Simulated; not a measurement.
# Cl4Bi2Ag2S, a composed functional: a self-consistent calculation at fixed positions

Program: an electronic-structure code (development build), plane waves with its own PAW datasets. The cell is a crystal's, with a point defect. It was generated, and needn't be a real material.

## Input

Lengths are in Å, energies in eV and positions fractional. Keys for the starting density, mixing and convergence are left out.

```yaml
crystal:
  lattice:
    - [3.902557, -0.024965, -0.008476]
    - [1.994382, -6.716357, -0.011417]
    - [0.018835, -0.00924, -8.66682]
  atoms:
    - { symbol: Cl, position: [0.340713, 0.331691, 0.456376] }
    - { symbol: Cl, position: [0.618604, 0.708914, 0.945333] }
    - { symbol: Cl, position: [0.649434, 0.710234, 0.546236] }
    - { symbol: Cl, position: [0.34516, 0.299142, 0.04747] }
    - { symbol: Bi, position: [0.301544, 0.433663, 0.769379] }
    - { symbol: Bi, position: [0.745678, 0.568033, 0.232791] }
    - { symbol: Ag, position: [0.975786, 5.0e-06, 0.499441] }
    - { symbol: Ag, position: [0.004116, 0.974098, 0.992843] }
    - { symbol: S, position: [0.928885, 0.178183, 0.731838] }
kpoints:
  mp_grid: { grid: [5, 3, 2], shift: [0.0, 0.0, 0.0] }
magnetization:
  spin_polarized: false
scf:
  occupations: { method: methfessel_paxton, width: 0.0106 }
  lower_state_search: "off"
hamiltonian:
  pseudopotentials: { kind: paw }
  xc: { exchange: { rpw86: 0.35, b88: 0.65 }, correlation: pbesol }
basis:
  ecutwfc: 420
```

## Result

- Free energy: -45475.2463 eV per cell, -5052.8051 eV per atom (its zero depends on the PAW datasets)
- Energy extrapolated to zero smearing: -45475.2463 eV per cell
- Valence electrons: 102
- k-points at the start of the run: 16
- Spin: not polarised

Electrons near each atom are the smooth valence density's integral over a sphere (radii in Å: Cl 1.28, Bi 1.40, Ag 1.40, S 1.32). The spheres may overlap, only waves up to 11 Å⁻¹ are summed, and the values aren't ionic charges.

| Atom | Electrons |
|---|---|
| Cl 1 | 6.20 |
| Cl 2 | 6.26 |
| Cl 3 | 6.19 |
| Cl 4 | 6.23 |
| Bi 5 | 12.69 |
| Bi 6 | 12.59 |
| Ag 7 | 17.94 |
| Ag 8 | 17.88 |
| S 9 | 5.42 |

Long-wave Fourier components of the smooth valence density, as its integral over the cell times exp(-iG·r), in electrons:

| h k l | d, Å | Re | Im |
|---|---|---|---|
| 0 0 1 | 8.667 | 2.23 | 6.45 |
| 0 1 0 | 6.704 | 5.40 | -0.95 |
| 0 1 1 | 5.308 | 5.45 | 5.69 |
| 0 1 -1 | 5.297 | -9.15 | -0.53 |
| 0 0 2 | 4.333 | 22.8 | 1.04 |
| 1 1 0 | 3.760 | 17.0 | 2.79 |
| 1 0 0 | 3.734 | 17.7 | 2.98 |
| 0 1 2 | 3.643 | 38.9 | 5.52 |
| 0 1 -2 | 3.636 | 38.4 | 4.89 |
| 1 1 1 | 3.455 | -11.4 | 5.00 |
| 1 1 -1 | 3.443 | 10.3 | -6.13 |
| 1 0 1 | 3.434 | 10.8 | -2.67 |
| 1 0 -1 | 3.425 | -13.0 | -3.61 |
| 0 2 0 | 3.352 | 23.6 | 3.62 |

This state isn't known to be the ground state.
